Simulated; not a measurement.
# Nb4N8, a composed functional: a self-consistent calculation at fixed positions

Program: an electronic-structure code (development build), plane waves with its own PAW datasets. The cell is a known structure type with other elements put in, then strained and with its atoms displaced. It was generated, and needn't be a real material.

## Input

Lengths are in Å, energies in eV and positions fractional. Keys for the starting density, mixing and convergence are left out.

```yaml
crystal:
  lattice:
    - [3.736939, 0.006299, -0.024068]
    - [0.011132, 6.614423, 0.003928]
    - [-1.898151, -0.000325, 4.748149]
  atoms:
    - { symbol: Nb, position: [0.378329, 0.331661, 0.204179] }
    - { symbol: Nb, position: [0.611988, 0.816729, 0.281255] }
    - { symbol: Nb, position: [0.623334, 0.671542, 0.822222] }
    - { symbol: Nb, position: [0.371032, 0.156612, 0.726881] }
    - { symbol: "N", position: [0.216707, 0.043403, 0.107051] }
    - { symbol: "N", position: [0.806821, 0.548298, 0.449557] }
    - { symbol: "N", position: [0.830205, 0.954535, 0.966664] }
    - { symbol: "N", position: [0.22736, 0.439143, 0.535034] }
    - { symbol: "N", position: [0.240564, 0.641426, 0.048341] }
    - { symbol: "N", position: [0.800872, 0.158614, 0.485557] }
    - { symbol: "N", position: [0.773149, 0.361791, 0.982092] }
    - { symbol: "N", position: [0.258544, 0.85724, 0.551368] }
kpoints:
  mp_grid: { grid: [5, 3, 4], shift: [0.0, 0.0, 0.0] }
magnetization:
  spin_polarized: false
scf:
  occupations: { method: fermi_dirac }
  lower_state_search: "off"
hamiltonian:
  pseudopotentials: { kind: paw }
  xc: { exchange: b88, correlation: pbe }
basis:
  ecutwfc: 420
```

## Result

- Free energy: -21347.9692 eV per cell, -1778.9974 eV per atom (its zero depends on the PAW datasets)
- Energy extrapolated to zero smearing: -21347.9020 eV per cell
- Valence electrons: 92
- k-points at the start of the run: 31
- Spin: not polarised

Electrons near each atom are the smooth valence density's integral over a sphere (radii in Å: Nb 1.40, N 1.02). The spheres may overlap, only waves up to 11 Å⁻¹ are summed, and the values aren't ionic charges.

| Atom | Electrons |
|---|---|
| Nb 1 | 12.07 |
| Nb 2 | 12.20 |
| Nb 3 | 11.97 |
| Nb 4 | 11.86 |
| N 5 | 5.19 |
| N 6 | 4.95 |
| N 7 | 5.15 |
| N 8 | 4.96 |
| N 9 | 5.13 |
| N 10 | 4.92 |
| N 11 | 4.98 |
| N 12 | 4.97 |

Long-wave Fourier components of the smooth valence density, as its integral over the cell times exp(-iG·r), in electrons:

| h k l | d, Å | Re | Im |
|---|---|---|---|
| 0 1 0 | 6.614 | -0.39 | 0.50 |
| 0 0 1 | 4.736 | 2.98 | -2.52 |
| 0 1 1 | 3.853 | 0.50 | 3.09 |
| 0 1 -1 | 3.848 | -0.60 | 0.07 |
| 1 0 -1 | 3.491 | -1.09 | 1.14 |
| 1 0 0 | 3.461 | -16.4 | -1.25 |
| 0 2 0 | 3.307 | -7.96 | -0.37 |
| 1 1 -1 | 3.091 | -1.87 | 0.75 |
| 1 -1 -1 | 3.084 | -0.64 | 0.61 |
| 1 1 0 | 3.071 | -9.06 | -3.29 |
| 1 -1 0 | 3.062 | 10.4 | 0.18 |
| 0 2 1 | 2.713 | 13.8 | -0.41 |
| 0 2 -1 | 2.710 | -14.7 | -1.05 |
| 1 0 -2 | 2.427 | 33.9 | 3.96 |

This state isn't known to be the ground state.
